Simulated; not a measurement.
# Ni2TiNa, r2SCAN: a self-consistent calculation at fixed positions

Program: an electronic-structure code (development build), plane waves with its own PAW datasets. The cell is a known structure type with other elements put in, then strained and with its atoms displaced. It was generated, and needn't be a real material.

## Input

Lengths are in Å, energies in eV and positions fractional. Keys for the starting density, mixing and convergence are left out.

```yaml
crystal:
  lattice:
    - [0.003527, 2.998004, 2.930107]
    - [2.972122, 0.011148, 2.922486]
    - [2.994943, 3.013204, -0.011672]
  atoms:
    - { symbol: Ni, position: [0.209865, 0.263532, 0.221839] }
    - { symbol: Ni, position: [0.76917, 0.793294, 0.724897] }
    - { symbol: Ti, position: [0.440165, 0.488329, 0.540147] }
    - { symbol: Na, position: [0.945239, 0.023795, 0.037855] }
kpoints:
  mp_grid: { grid: [5, 5, 5], shift: [0.0, 0.5, 0.0] }
magnetization:
  spin_polarized: false
scf:
  occupations: { method: gaussian, width: 0.2557 }
  lower_state_search: "off"
hamiltonian:
  pseudopotentials: { kind: paw }
  xc: r2scan
basis:
  ecutwfc: 500
```

## Result

- Free energy: -15681.8887 eV per cell, -3920.4722 eV per atom (its zero depends on the PAW datasets)
- Energy extrapolated to zero smearing: -15681.8369 eV per cell
- Valence electrons: 57
- k-points at the start of the run: 63
- Spin: not polarised

Electrons near each atom are the smooth valence density's integral over a sphere (radii in Å: Ni 1.38, Ti 1.40, Na 1.40). The spheres may overlap, only waves up to 11 Å⁻¹ are summed, and the values aren't ionic charges.

| Atom | Electrons |
|---|---|
| Ni 1 | 17.81 |
| Ni 2 | 17.84 |
| Ti 3 | 11.06 |
| Na 4 | 9.01 |

Long-wave Fourier components of the smooth valence density, as its integral over the cell times exp(-iG·r), in electrons:

| h k l | d, Å | Re | Im |
|---|---|---|---|
| 0 0 1 | 3.450 | -0.64 | 0.39 |
| 1 1 1 | 3.431 | -9.11 | -2.31 |
| 1 0 0 | 3.426 | 4.56 | -0.21 |
| 0 1 0 | 3.415 | 1.66 | -2.10 |
| 1 0 1 | 3.000 | -12.2 | -4.60 |
| 0 1 1 | 2.982 | -13.8 | -3.52 |
| 1 1 0 | 2.932 | -12.9 | 7.34 |
| 1 1 2 | 2.124 | 31.0 | 2.82 |
| 1 -1 0 | 2.106 | 30.8 | 9.37 |
| 0 1 -1 | 2.098 | 30.7 | -5.25 |
| 1 0 -1 | 2.097 | 30.0 | 3.81 |
| 2 1 1 | 2.095 | 28.7 | 6.72 |
| 1 2 1 | 2.084 | 30.2 | -2.16 |
| 1 0 2 | 1.810 | -2.87 | -1.64 |

This state isn't known to be the ground state.
